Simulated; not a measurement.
# K4Zr2, PBE: a self-consistent calculation at fixed positions

Program: an electronic-structure code (development build), plane waves with its own PAW datasets. The cell is strained, with displaced atoms. It was generated, and needn't be a real material.

## Input

Lengths are in Å, energies in eV and positions fractional. Keys for the starting density, mixing and convergence are left out.

```yaml
crystal:
  lattice:
    - [3.243679, 5.636892, 0.074201]
    - [3.245446, -5.637913, -0.07542]
    - [0.001286, -0.091188, -6.846676]
  atoms:
    - { symbol: K, position: [0.678005, 0.327208, 0.767689] }
    - { symbol: K, position: [0.300114, 0.677745, 0.290939] }
    - { symbol: Zr, position: [0.37725, 0.729916, 0.81541] }
    - { symbol: Zr, position: [0.741987, 0.387878, 0.275261] }
    - { symbol: K, position: [0.970704, 0.992734, 0.996069] }
    - { symbol: K, position: [0.994342, 0.059483, 0.536557] }
kpoints:
  mp_grid: { grid: [3, 3, 3], shift: [0.5, 0.5, 0.0] }
magnetization:
  spin_polarized: false
scf:
  occupations: { method: fermi_dirac }
  lower_state_search: "off"
hamiltonian:
  pseudopotentials: { kind: paw }
  xc: pbe
basis:
  ecutwfc: 420
```

## Result

- Free energy: -14509.7871 eV per cell, -2418.2978 eV per atom (its zero depends on the PAW datasets)
- Energy extrapolated to zero smearing: -14509.5598 eV per cell
- Valence electrons: 60
- k-points at the start of the run: 14
- Spin: not polarised

Electrons near each atom are the smooth valence density's integral over a sphere (radii in Å: K 1.40, Zr 1.40). The spheres may overlap, only waves up to 11 Å⁻¹ are summed, and the values aren't ionic charges.

| Atom | Electrons |
|---|---|
| K 1 | 7.89 |
| K 2 | 7.90 |
| Zr 3 | 9.79 |
| Zr 4 | 9.79 |
| K 5 | 7.86 |
| K 6 | 7.85 |

Long-wave Fourier components of the smooth valence density, as its integral over the cell times exp(-iG·r), in electrons:

| h k l | d, Å | Re | Im |
|---|---|---|---|
| 0 0 1 | 6.845 | 1.58 | 1.43 |
| 1 -1 0 | 5.636 | -7.23 | 3.15 |
| 0 1 0 | 5.625 | -1.00 | 1.07 |
| 1 0 0 | 5.623 | 1.69 | 4.11 |
| 1 -1 -1 | 4.409 | 3.63 | -2.35 |
| 0 1 1 | 4.375 | 0.78 | 11.0 |
| 1 0 -1 | 4.373 | -3.41 | 3.81 |
| 1 0 1 | 4.318 | -0.64 | -4.52 |
| 0 1 -1 | 4.317 | 2.26 | -1.91 |
| 1 -1 1 | 4.295 | -3.07 | 2.85 |
| 0 0 2 | 3.422 | -10.3 | 8.61 |
| 1 -2 0 | 3.252 | 31.1 | 9.80 |
| 2 -1 0 | 3.251 | 31.3 | 0.92 |
| 1 1 0 | 3.245 | 30.1 | -8.56 |

This state isn't known to be the ground state.
